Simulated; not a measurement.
# Cs2Ni2Cl6, PBE: a self-consistent calculation at fixed positions

Program: an electronic-structure code (development build), plane waves with its own PAW datasets. The cell is a known structure type with other elements put in, then strained and with its atoms displaced. It was generated, and needn't be a real material.

## Input

Lengths are in Å, energies in eV and positions fractional. Keys for the starting density, mixing and convergence are left out.

```yaml
crystal:
  lattice:
    - [7.288714, -0.003306, -0.039613]
    - [-3.64722, 6.315286, -0.003307]
    - [-0.033062, -0.022275, 6.116112]
  atoms:
    - { symbol: Cs, position: [0.34696, 0.682262, 0.74937] }
    - { symbol: Cs, position: [0.67704, 0.320477, 0.247214] }
    - { symbol: Ni, position: [0.951705, 0.974997, 0.067382] }
    - { symbol: Ni, position: [0.988651, 0.000718, 0.518597] }
    - { symbol: Cl, position: [0.152296, 0.293799, 0.228672] }
    - { symbol: Cl, position: [0.843321, 0.170006, 0.768266] }
    - { symbol: Cl, position: [0.691849, 0.868455, 0.266747] }
    - { symbol: Cl, position: [0.869914, 0.70186, 0.735226] }
    - { symbol: Cl, position: [0.154317, 0.803401, 0.233189] }
    - { symbol: Cl, position: [0.317873, 0.186104, 0.717102] }
kpoints:
  mp_grid: { grid: [3, 3, 3], shift: [0.0, 0.0, 0.0] }
magnetization:
  spin_polarized: false
scf:
  occupations: { method: fermi_dirac }
  lower_state_search: "off"
hamiltonian:
  pseudopotentials: { kind: paw }
  xc: pbe
basis:
  ecutwfc: 420
```

## Result

- Free energy: -29507.9971 eV per cell, -2950.7997 eV per atom (its zero depends on the PAW datasets)
- Energy extrapolated to zero smearing: -29507.7815 eV per cell
- Valence electrons: 96
- k-points at the start of the run: 14
- Spin: not polarised

Electrons near each atom are the smooth valence density's integral over a sphere (radii in Å: Cs 1.40, Ni 1.38, Cl 1.28). The spheres may overlap, only waves up to 11 Å⁻¹ are summed, and the values aren't ionic charges.

| Atom | Electrons |
|---|---|
| Cs 1 | 6.69 |
| Cs 2 | 6.69 |
| Ni 3 | 17.50 |
| Ni 4 | 17.24 |
| Cl 5 | 6.20 |
| Cl 6 | 6.17 |
| Cl 7 | 6.34 |
| Cl 8 | 6.18 |
| Cl 9 | 6.15 |
| Cl 10 | 6.17 |

Long-wave Fourier components of the smooth valence density, as its integral over the cell times exp(-iG·r), in electrons:

| h k l | d, Å | Re | Im |
|---|---|---|---|
| 1 -1 0 | 6.315 | 32.5 | 4.96 |
| 0 1 0 | 6.314 | 35.3 | 1.76 |
| 1 0 0 | 6.310 | 35.4 | 6.23 |
| 0 0 1 | 6.116 | -1.57 | -4.84 |
| 1 0 -1 | 4.420 | -4.19 | 7.59 |
| 0 1 -1 | 4.409 | -1.34 | 6.89 |
| 1 -1 -1 | 4.406 | -3.00 | 4.94 |
| 1 -1 1 | 4.381 | -2.56 | -0.60 |
| 0 1 1 | 4.377 | -2.24 | -3.58 |
| 1 0 1 | 4.363 | 3.08 | -1.96 |
| 1 -2 0 | 3.646 | 28.6 | 5.47 |
| 2 -1 0 | 3.644 | 26.9 | 5.70 |
| 1 1 0 | 3.643 | 27.8 | 9.81 |
| 2 -2 0 | 3.158 | 16.0 | 6.65 |

This state isn't known to be the ground state.
